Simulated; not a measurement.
# Pu2Cl6, r2SCAN +U: a self-consistent calculation at fixed positions

Program: an electronic-structure code (development build), plane waves with its own PAW datasets. The cell is a known structure type with other elements put in, at an estimated volume. It was generated, and needn't be a real material.

## Input

Lengths are in Å, energies in eV and positions fractional. Keys for the starting density, mixing and convergence are left out.

```yaml
crystal:
  lattice:
    - [0.0, 3.81980268, 0.0]
    - [6.18290873, -1.90990134, 0.0]
    - [0.0, 0.0, -8.83020482]
  atoms:
    - { symbol: Pu, position: [0.2562, 0.5124, 0.75], spin: 5.0 }
    - { symbol: Pu, position: [0.7438, 0.4876, 0.25], spin: -5.0 }
    - { symbol: Cl, position: [0.9211, 0.8422, 0.75] }
    - { symbol: Cl, position: [0.0789, 0.1578, 0.25] }
    - { symbol: Cl, position: [0.3557, 0.7114, 0.0661] }
    - { symbol: Cl, position: [0.6443, 0.2886, 0.5661] }
    - { symbol: Cl, position: [0.3557, 0.7114, 0.4339] }
    - { symbol: Cl, position: [0.6443, 0.2886, 0.9339] }
kpoints:
  mp_grid: { grid: [5, 3, 2], shift: [0.5, 0.0, 0.0] }
magnetization:
  spin_polarized: true
scf:
  occupations: { method: cold, width: 0.0228 }
hamiltonian:
  pseudopotentials: { kind: paw }
  xc: r2scan
  hubbard:
    projectors: all-electron-ortho-atomic
    sites: [{ species: Pu, l: f, u: 5.16, j: 0.61 }]
basis:
  ecutwfc: 500
```

## Result

- Free energy: -36677.4915 eV per cell, -4584.6864 eV per atom (its zero depends on the PAW datasets)
- Energy extrapolated to zero smearing: -36677.4915 eV per cell
- Valence electrons: 74
- k-points at the start of the run: 16 (the crystal's symmetry wasn't imposed)
- Spin: collinear
- Total spin moment of the cell: about 0.0 μB

Electrons near each atom are the smooth valence density's integral over a sphere (radii in Å: Pu 1.40, Cl 1.28). The spheres may overlap, only waves up to 11 Å⁻¹ are summed, and the values aren't ionic charges. The spin moments are the program's own, from other spheres that don't overlap.

| Atom | Electrons | Spin moment, μB |
|---|---|---|
| Pu 1 | 13.02 | 2.85 |
| Pu 2 | 13.02 | -2.85 |
| Cl 3 | 6.25 | -0.01 |
| Cl 4 | 6.25 | 0.01 |
| Cl 5 | 6.26 | 0.00 |
| Cl 6 | 6.26 | 0.00 |
| Cl 7 | 6.26 | 0.00 |
| Cl 8 | 6.26 | 0.00 |

Long-wave Fourier components of the smooth valence density, as the integral over the cell of the density times exp(-iG·r), in electrons:

| h k l | d, Å | Re | Im |
|---|---|---|---|
| 0 1 0 | 6.183 | -24.5 | 0.00 |
| 0 1 1 | 5.065 | -2.46 | 0.00 |
| 0 1 -1 | 5.065 | 2.46 | 0.00 |
| 0 0 2 | 4.415 | -17.6 | 0.00 |
| 1 0 0 | 3.650 | -3.79 | 0.00 |
| 1 -1 0 | 3.650 | -3.80 | 0.00 |
| 0 1 2 | 3.593 | 10.4 | 0.00 |
| 0 1 -2 | 3.593 | 10.4 | 0.00 |
| 1 0 1 | 3.373 | 7.76 | 0.00 |
| 1 0 -1 | 3.373 | -7.74 | 0.00 |
| 1 -1 1 | 3.373 | -7.74 | 0.00 |
| 1 -1 -1 | 3.373 | 7.76 | 0.00 |
| 0 2 0 | 3.091 | -0.66 | 0.00 |
| 0 2 1 | 2.918 | -6.65 | 0.00 |

This state isn't known to be the ground state. An open f shell has many self-consistent states, and a run often ends in a higher one.
